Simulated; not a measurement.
# Co2F6K2, r2SCAN +U: a self-consistent calculation at fixed positions

Program: an electronic-structure code (development build), plane waves with its own PAW datasets. The cell is a known structure type with other elements put in, at an estimated volume. It was generated, and needn't be a real material.

## Input

Lengths are in Å, energies in eV and positions fractional. Keys for the starting density, mixing and convergence are left out.

```yaml
crystal:
  lattice:
    - [4.148982, 0.0, 4.148982]
    - [0.0, 4.148982, 0.0]
    - [4.148982, 0.0, -4.148982]
  atoms:
    - { symbol: Co, position: [0.0, 0.5, 0.5], spin: 3.0 }
    - { symbol: Co, position: [0.5, 0.5, 0.0], spin: -3.0 }
    - { symbol: F, position: [0.25, 0.5, 0.25] }
    - { symbol: F, position: [0.75, 0.5, 0.75] }
    - { symbol: F, position: [0.25, 0.5, 0.75] }
    - { symbol: F, position: [0.75, 0.5, 0.25] }
    - { symbol: F, position: [0.0, 0.0, 0.5] }
    - { symbol: F, position: [0.5, 0.0, 0.0] }
    - { symbol: K, position: [0.0, 0.0, 0.0] }
    - { symbol: K, position: [0.5, 0.0, 0.5] }
kpoints:
  mp_grid: { grid: [3, 4, 3], shift: [0.5, 0.0, 0.5] }
magnetization:
  spin_polarized: true
scf:
  occupations: { method: fermi_dirac }
hamiltonian:
  pseudopotentials: { kind: paw }
  xc: r2scan
  hubbard:
    projectors: all-electron-ortho-atomic
    sites: [{ species: Co, l: d, u_eff: 1.58 }]
basis:
  ecutwfc: 500
```

## Result

- Free energy: -18214.8652 eV per cell, -1821.4865 eV per atom (its zero depends on the PAW datasets)
- Energy extrapolated to zero smearing: -18214.8652 eV per cell
- Valence electrons: 94
- k-points at the start of the run: 19 (the crystal's symmetry wasn't imposed)
- Spin: collinear
- Total spin moment of the cell: about 0.0 μB

Electrons near each atom are the smooth valence density's integral over a sphere (radii in Å: Co 1.39, F 0.96, K 1.40). The spheres may overlap, only waves up to 11 Å⁻¹ are summed, and the values aren't ionic charges. The spin moments are the program's own, from other spheres that don't overlap.

| Atom | Electrons | Spin moment, μB |
|---|---|---|
| Co 1 | 16.19 | 2.65 |
| Co 2 | 16.19 | -2.65 |
| F 3 | 6.74 | 0.00 |
| F 4 | 6.74 | 0.00 |
| F 5 | 6.74 | 0.00 |
| F 6 | 6.74 | 0.00 |
| F 7 | 6.74 | 0.05 |
| F 8 | 6.74 | -0.05 |
| K 9 | 7.82 | 0.00 |
| K 10 | 7.82 | 0.00 |

Long-wave Fourier components of the smooth valence density, as its integral over the cell times exp(-iG·r), in electrons:

| h k l | d, Å | Re | Im |
|---|---|---|---|
| 0 1 0 | 4.149 | -27.8 | 0.00 |
| 1 0 1 | 4.149 | -27.8 | 0.00 |
| 1 0 -1 | 4.149 | -27.8 | 0.00 |
| 1 1 0 | 3.388 | 0.04 | 0.00 |
| 1 -1 0 | 3.388 | -0.04 | 0.00 |
| 0 0 2 | 2.934 | 23.4 | 0.00 |
| 1 1 1 | 2.934 | 23.4 | 0.00 |
| 1 1 -1 | 2.934 | 23.4 | 0.00 |
| 1 -1 1 | 2.934 | 23.4 | 0.00 |
| 1 -1 -1 | 2.934 | 23.4 | 0.00 |
| 2 0 0 | 2.934 | 23.5 | 0.00 |
| 0 1 2 | 2.395 | 14.5 | 0.00 |
| 0 1 -2 | 2.395 | 14.5 | 0.00 |
| 2 1 0 | 2.395 | 14.5 | 0.00 |

This state isn't known to be the ground state.
